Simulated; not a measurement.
# Ga2Ti2Fe4, PBEsol: a self-consistent calculation at fixed positions

Program: an electronic-structure code (development build), plane waves with its own PAW datasets. The cell is disordered. It was generated, and needn't be a real material.

## Input

Lengths are in Å, energies in eV and positions fractional. Keys for the starting density, mixing and convergence are left out.

```yaml
crystal:
  lattice:
    - [5.171228, -0.463364, 0.151543]
    - [-0.345941, 4.521298, -0.313765]
    - [0.441903, -1.037023, 4.417645]
  atoms:
    - { symbol: Ga, position: [0.661606, 0.984569, 0.176422] }
    - { symbol: Ga, position: [0.271192, 0.243077, 0.111616] }
    - { symbol: Ti, position: [0.945196, 0.960166, 0.731847] }
    - { symbol: Ti, position: [0.13006, 0.731888, 0.163731] }
    - { symbol: Fe, position: [0.795264, 0.402787, 0.629921] }
    - { symbol: Fe, position: [0.666934, 0.507022, 0.213634] }
    - { symbol: Fe, position: [0.238737, 0.550968, 0.603412] }
    - { symbol: Fe, position: [0.397986, 0.107086, 0.595883] }
kpoints:
  mp_grid: { grid: [4, 4, 4], shift: [0.5, 0.5, 0.5] }
magnetization:
  spin_polarized: false
scf:
  occupations: { method: fermi_dirac, width: 0.0406 }
  lower_state_search: "off"
hamiltonian:
  pseudopotentials: { kind: paw }
  xc: pbesol
basis:
  ecutwfc: 420
```

## Result

- Free energy: -30225.9321 eV per cell, -3778.2415 eV per atom (its zero depends on the PAW datasets)
- Energy extrapolated to zero smearing: -30225.8994 eV per cell
- Valence electrons: 114
- k-points at the start of the run: 32
- Spin: not polarised

Electrons near each atom are the smooth valence density's integral over a sphere (radii in Å: Ga 1.40, Ti 1.40, Fe 1.40). The spheres may overlap, only waves up to 11 Å⁻¹ are summed, and the values aren't ionic charges.

| Atom | Electrons |
|---|---|
| Ga 1 | 12.91 |
| Ga 2 | 12.96 |
| Ti 3 | 11.45 |
| Ti 4 | 11.39 |
| Fe 5 | 16.17 |
| Fe 6 | 16.24 |
| Fe 7 | 16.22 |
| Fe 8 | 16.41 |

Long-wave Fourier components of the smooth valence density, as the integral over the cell of the density times exp(-iG·r), in electrons:

| h k l | d, Å | Re | Im |
|---|---|---|---|
| 1 0 0 | 5.095 | -4.71 | -2.22 |
| 0 0 1 | 4.326 | -11.4 | -2.76 |
| 0 1 0 | 4.298 | -7.73 | -9.46 |
| 0 1 -1 | 3.602 | 1.61 | 2.40 |
| 1 -1 0 | 3.519 | -4.03 | -15.9 |
| 1 0 1 | 3.476 | 9.29 | 15.0 |
| 1 -1 1 | 3.252 | 12.6 | -3.16 |
| 1 0 -1 | 3.145 | -4.43 | -8.07 |
| 1 1 0 | 3.093 | -3.46 | 8.32 |
| 1 1 -1 | 2.705 | -0.55 | -3.07 |
| 0 1 1 | 2.692 | 13.7 | 6.08 |
| 2 0 0 | 2.548 | -28.3 | -2.53 |
| 1 -1 -1 | 2.399 | 14.7 | 9.47 |
| 1 1 1 | 2.362 | -2.60 | 6.57 |

This state isn't known to be the ground state. Spin polarisation was switched off, and a magnetic state may lie much lower.
